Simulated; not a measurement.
# SnAuMg, r2SCAN: a self-consistent calculation at fixed positions

Program: an electronic-structure code (development build), plane waves with its own PAW datasets. The cell matches entry 7209392 of the Crystallography Open Database, at 1.014 times its volume per atom.

## Input

Lengths are in Å, energies in eV and positions fractional. Keys for the starting density, mixing and convergence are left out.

```yaml
crystal:
  lattice:
    - [0.0, 3.220011, 3.220011]
    - [3.220011, 0.0, 3.220011]
    - [3.220011, 3.220011, 0.0]
  atoms:
    - { symbol: Sn, position: [0.0, 0.0, 0.0] }
    - { symbol: Au, position: [0.25, 0.25, 0.25] }
    - { symbol: Mg, position: [0.5, 0.5, 0.5] }
kpoints:
  mp_grid: { grid: [5, 5, 5], shift: [0.0, 0.0, 0.0] }
magnetization:
  spin_polarized: false
scf:
  occupations: { method: fermi_dirac }
  lower_state_search: "off"
hamiltonian:
  pseudopotentials: { kind: paw }
  xc: r2scan
basis:
  ecutwfc: 500
```

## Result

- Free energy: -21130.0442 eV per cell, -7043.3481 eV per atom (its zero depends on the PAW datasets)
- Energy extrapolated to zero smearing: -21130.0332 eV per cell
- Valence electrons: 43
- k-points at the start of the run: 10
- Spin: not polarised

Electrons near each atom are the smooth valence density's integral over a sphere (radii in Å: Sn 1.40, Au 1.40, Mg 1.40). The spheres may overlap, only waves up to 11 Å⁻¹ are summed, and the values aren't ionic charges.

| Atom | Electrons |
|---|---|
| Sn 1 | 12.29 |
| Au 2 | 18.04 |
| Mg 3 | 8.91 |

Long-wave Fourier components of the smooth valence density, as its integral over the cell times exp(-iG·r), in electrons:

| h k l | d, Å | Re | Im |
|---|---|---|---|
| 0 0 1 | 3.718 | 1.87 | -13.8 |
| 0 1 0 | 3.718 | 1.87 | -13.8 |
| 1 0 0 | 3.718 | 1.87 | -13.8 |
| 1 1 1 | 3.718 | 1.87 | 13.8 |
| 0 1 1 | 3.220 | 3.47 | 0.00 |
| 1 0 1 | 3.220 | 3.47 | 0.00 |
| 1 1 0 | 3.220 | 3.47 | 0.00 |
| 0 1 -1 | 2.277 | 20.8 | 0.00 |
| 1 0 -1 | 2.277 | 20.8 | 0.00 |
| 1 1 2 | 2.277 | 20.8 | 0.00 |
| 1 2 1 | 2.277 | 20.8 | 0.00 |
| 1 -1 0 | 2.277 | 20.8 | 0.00 |
| 2 1 1 | 2.277 | 20.8 | 0.00 |
| 0 1 2 | 1.942 | -0.64 | 6.58 |

This state isn't known to be the ground state.
